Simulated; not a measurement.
# Th2Te2, PBEsol: a self-consistent calculation at fixed positions

Program: an electronic-structure code (development build), plane waves with its own PAW datasets. The cell is a known structure type with other elements put in, at an estimated volume, with no exact symmetry. It was generated, and needn't be a real material.

## Input

Lengths are in Å, energies in eV and positions fractional. Keys for the starting density, mixing and convergence are left out.

```yaml
crystal:
  lattice:
    - [7.5877418, 0.00608698, 0.01246935]
    - [0.00304298, 3.82571802, 0.00914615]
    - [0.00623467, 0.00914615, 3.81637865]
  atoms:
    - { symbol: Th, position: [0.008915, 0.021498, 0.038421] }
    - { symbol: Th, position: [0.473157, 0.042642, 0.998446] }
    - { symbol: Te, position: [0.240896, 0.508286, 0.512115] }
    - { symbol: Te, position: [0.761393, 0.531651, 0.493384] }
kpoints:
  mp_grid: { grid: [3, 5, 5], shift: [0.5, 0.0, 0.5] }
magnetization:
  spin_polarized: false
scf:
  occupations: { method: fermi_dirac, width: 0.0173 }
  lower_state_search: "off"
hamiltonian:
  pseudopotentials: { kind: paw }
  xc: pbesol
basis:
  ecutwfc: 420
```

## Result

- Free energy: -39919.4865 eV per cell, -9979.8716 eV per atom (its zero depends on the PAW datasets)
- Energy extrapolated to zero smearing: -39919.4855 eV per cell
- Valence electrons: 56
- k-points at the start of the run: 38
- Spin: not polarised

Electrons near each atom are the smooth valence density's integral over a sphere (radii in Å: Th 1.40, Te 1.40). The spheres may overlap, only waves up to 11 Å⁻¹ are summed, and the values aren't ionic charges.

| Atom | Electrons |
|---|---|
| Th 1 | 8.62 |
| Th 2 | 8.58 |
| Te 3 | 14.34 |
| Te 4 | 14.22 |

Long-wave Fourier components of the smooth valence density, as its integral over the cell times exp(-iG·r), in electrons:

| h k l | d, Å | Re | Im |
|---|---|---|---|
| 1 0 0 | 7.588 | 2.01 | -2.22 |
| 0 1 0 | 3.826 | -11.1 | 0.51 |
| 0 0 1 | 3.816 | -11.1 | -0.96 |
| 2 0 0 | 3.794 | -11.3 | 1.60 |
| 1 1 0 | 3.418 | -2.91 | -0.12 |
| 1 -1 0 | 3.414 | 0.69 | -1.69 |
| 1 0 1 | 3.414 | -0.23 | -2.37 |
| 1 0 -1 | 3.405 | -2.57 | 0.05 |
| 0 1 1 | 2.708 | 22.5 | -4.28 |
| 2 1 0 | 2.696 | 22.2 | -2.82 |
| 0 1 -1 | 2.695 | 22.5 | -2.30 |
| 2 0 1 | 2.695 | 22.5 | -0.56 |
| 2 -1 0 | 2.692 | 22.1 | 3.58 |
| 2 0 -1 | 2.686 | 22.3 | 1.37 |

This state isn't known to be the ground state.
